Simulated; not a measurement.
# Cu2S2, LDA +U: a self-consistent calculation at fixed positions

Program: an electronic-structure code (development build), plane waves with its own PAW datasets. The cell is a known structure type with other elements put in, at an estimated volume. It was generated, and needn't be a real material.

## Input

Lengths are in Å, energies in eV and positions fractional. Keys for the starting density, mixing and convergence are left out.

```yaml
crystal:
  lattice:
    - [4.94510811, 2.47255405, 2.47255405]
    - [2.47255405, 4.94510811, 2.47255405]
    - [2.47255405, 2.47255405, 4.94510811]
  atoms:
    - { symbol: Cu, position: [0.0, 0.0, 0.0], spin: 1.0 }
    - { symbol: Cu, position: [0.5, 0.5, 0.5], spin: 1.0 }
    - { symbol: S, position: [0.25, 0.25, 0.25] }
    - { symbol: S, position: [0.75, 0.75, 0.75] }
kpoints:
  mp_grid: { grid: [6, 6, 6], shift: [0.0, 0.0, 0.0] }
magnetization:
  spin_polarized: true
scf:
  occupations: { method: gaussian, width: 0.025 }
hamiltonian:
  pseudopotentials: { kind: paw }
  xc: lda
  hubbard:
    projectors: all-electron-ortho-atomic
    sites: [{ species: Cu, l: d, u_eff: 2.73 }]
basis:
  ecutwfc: 420
```

## Result

- Free energy: -14849.9697 eV per cell, -3712.4924 eV per atom (its zero depends on the PAW datasets)
- Energy extrapolated to zero smearing: -14849.9686 eV per cell
- Valence electrons: 50
- k-points at the start of the run: 32
- Spin: collinear, with every site's spin moment under 0.01 μB

Electrons near each atom are the smooth valence density's integral over a sphere (radii in Å: Cu 1.40, S 1.32). The spheres may overlap, only waves up to 11 Å⁻¹ are summed, and the values aren't ionic charges.

| Atom | Electrons |
|---|---|
| Cu 1 | 18.46 |
| Cu 2 | 18.46 |
| S 3 | 5.32 |
| S 4 | 5.32 |

Long-wave Fourier components of the smooth valence density, as its integral over the cell times exp(-iG·r), in electrons:

| h k l | d, Å | Re | Im |
|---|---|---|---|
| 1 0 1 | 2.855 | 23.7 | 0.00 |
| 1 1 0 | 2.855 | 23.7 | 0.00 |
| 0 1 1 | 2.855 | 23.7 | 0.00 |
| 2 2 2 | 2.855 | 23.7 | 0.00 |
| 1 1 2 | 2.473 | 29.7 | 0.00 |
| 2 1 1 | 2.473 | 29.7 | 0.00 |
| 1 2 1 | 2.473 | 29.7 | 0.00 |
| 0 1 -1 | 1.748 | 21.0 | 0.00 |
| 1 0 -1 | 1.748 | 21.0 | 0.00 |
| 1 -1 0 | 1.748 | 21.0 | 0.00 |
| 3 2 3 | 1.748 | 21.0 | 0.00 |
| 2 3 3 | 1.748 | 21.0 | 0.00 |
| 3 3 2 | 1.748 | 21.0 | 0.00 |
| 0 0 2 | 1.491 | 17.1 | 0.00 |

This state isn't known to be the ground state.
